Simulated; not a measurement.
# Tm2Cu10, PBE: a self-consistent calculation at fixed positions

Program: an electronic-structure code (development build), plane waves with its own PAW datasets. The cell matches entry 1524138 of the Crystallography Open Database, at 0.977 times its volume per atom.

## Input

Lengths are in Å, energies in eV and positions fractional. Keys for the starting density, mixing and convergence are left out.

```yaml
crystal:
  lattice:
    - [3.31976355, 3.31976355, 6.6395271]
    - [6.6395271, 3.31976355, 3.31976355]
    - [3.31976355, 6.6395271, 3.31976355]
  atoms:
    - { symbol: Tm, position: [0.0, 0.0, 0.0], spin: 2.0 }
    - { symbol: Tm, position: [0.5, 0.5, 0.5], spin: -2.0 }
    - { symbol: Cu, position: [0.3125, 0.3125, 0.3125], spin: 1.0 }
    - { symbol: Cu, position: [0.8125, 0.8125, 0.8125], spin: -1.0 }
    - { symbol: Cu, position: [0.0625, 0.5625, 0.0625], spin: 1.0 }
    - { symbol: Cu, position: [0.5625, 0.0625, 0.5625], spin: -1.0 }
    - { symbol: Cu, position: [0.0625, 0.5625, 0.5625], spin: 1.0 }
    - { symbol: Cu, position: [0.5625, 0.0625, 0.0625], spin: -1.0 }
    - { symbol: Cu, position: [0.0625, 0.0625, 0.5625], spin: 1.0 }
    - { symbol: Cu, position: [0.5625, 0.5625, 0.0625], spin: -1.0 }
    - { symbol: Cu, position: [0.125, 0.125, 0.125], spin: 1.0 }
    - { symbol: Cu, position: [0.625, 0.625, 0.625], spin: -1.0 }
kpoints:
  mp_grid: { grid: [5, 5, 5], shift: [0.5, 0.5, 0.5] }
magnetization:
  spin_polarized: true
scf:
  occupations: { method: fermi_dirac }
hamiltonian:
  pseudopotentials: { kind: paw }
  xc: pbe
basis:
  ecutwfc: 420
```

## Result

- Free energy: -92074.5045 eV per cell, -7672.8754 eV per atom (its zero depends on the PAW datasets)
- Energy extrapolated to zero smearing: -92074.2329 eV per cell
- Valence electrons: 236
- k-points at the start of the run: 63 (the crystal's symmetry wasn't imposed)
- Spin: collinear

Electrons near each atom are the smooth valence density's integral over a sphere (radii in Å: Tm 1.40, Cu 1.40). The spheres may overlap, only waves up to 11 Å⁻¹ are summed, and the values aren't ionic charges. The spin moments are the program's own, from other spheres that don't overlap.

| Atom | Electrons | Spin moment, μB |
|---|---|---|
| Tm 1 | 21.12 | 1.46 |
| Tm 2 | 21.12 | -1.46 |
| Cu 3 | 19.06 | 0.00 |
| Cu 4 | 19.06 | 0.00 |
| Cu 5 | 19.05 | 0.00 |
| Cu 6 | 19.05 | 0.00 |
| Cu 7 | 19.05 | 0.00 |
| Cu 8 | 19.05 | 0.00 |
| Cu 9 | 19.05 | 0.00 |
| Cu 10 | 19.05 | 0.00 |
| Cu 11 | 18.54 | 0.00 |
| Cu 12 | 18.54 | 0.00 |

Long-wave Fourier components of the smooth valence density, as its integral over the cell times exp(-iG·r), in electrons:

| h k l | d, Å | Re | Im |
|---|---|---|---|
| 1 0 1 | 3.833 | -9.57 | 13.2 |
| 0 1 1 | 3.833 | -9.57 | 13.2 |
| 1 1 0 | 3.833 | -9.57 | 13.2 |
| 2 2 2 | 3.833 | -9.56 | -13.2 |
| 1 1 2 | 3.320 | 2.84 | 0.00 |
| 2 1 1 | 3.320 | 2.84 | 0.00 |
| 1 2 1 | 3.320 | 2.84 | 0.00 |
| 0 1 -1 | 2.347 | 52.0 | 0.00 |
| 1 0 -1 | 2.347 | 52.0 | 0.00 |
| 1 -1 0 | 2.347 | 52.0 | 0.00 |
| 3 2 3 | 2.347 | 52.0 | 0.00 |
| 2 3 3 | 2.347 | 52.0 | 0.00 |
| 3 3 2 | 2.347 | 52.0 | 0.00 |
| 3 1 2 | 2.002 | 55.2 | 54.7 |

This state isn't known to be the ground state. An open f shell has many self-consistent states, and a run often ends in a higher one.
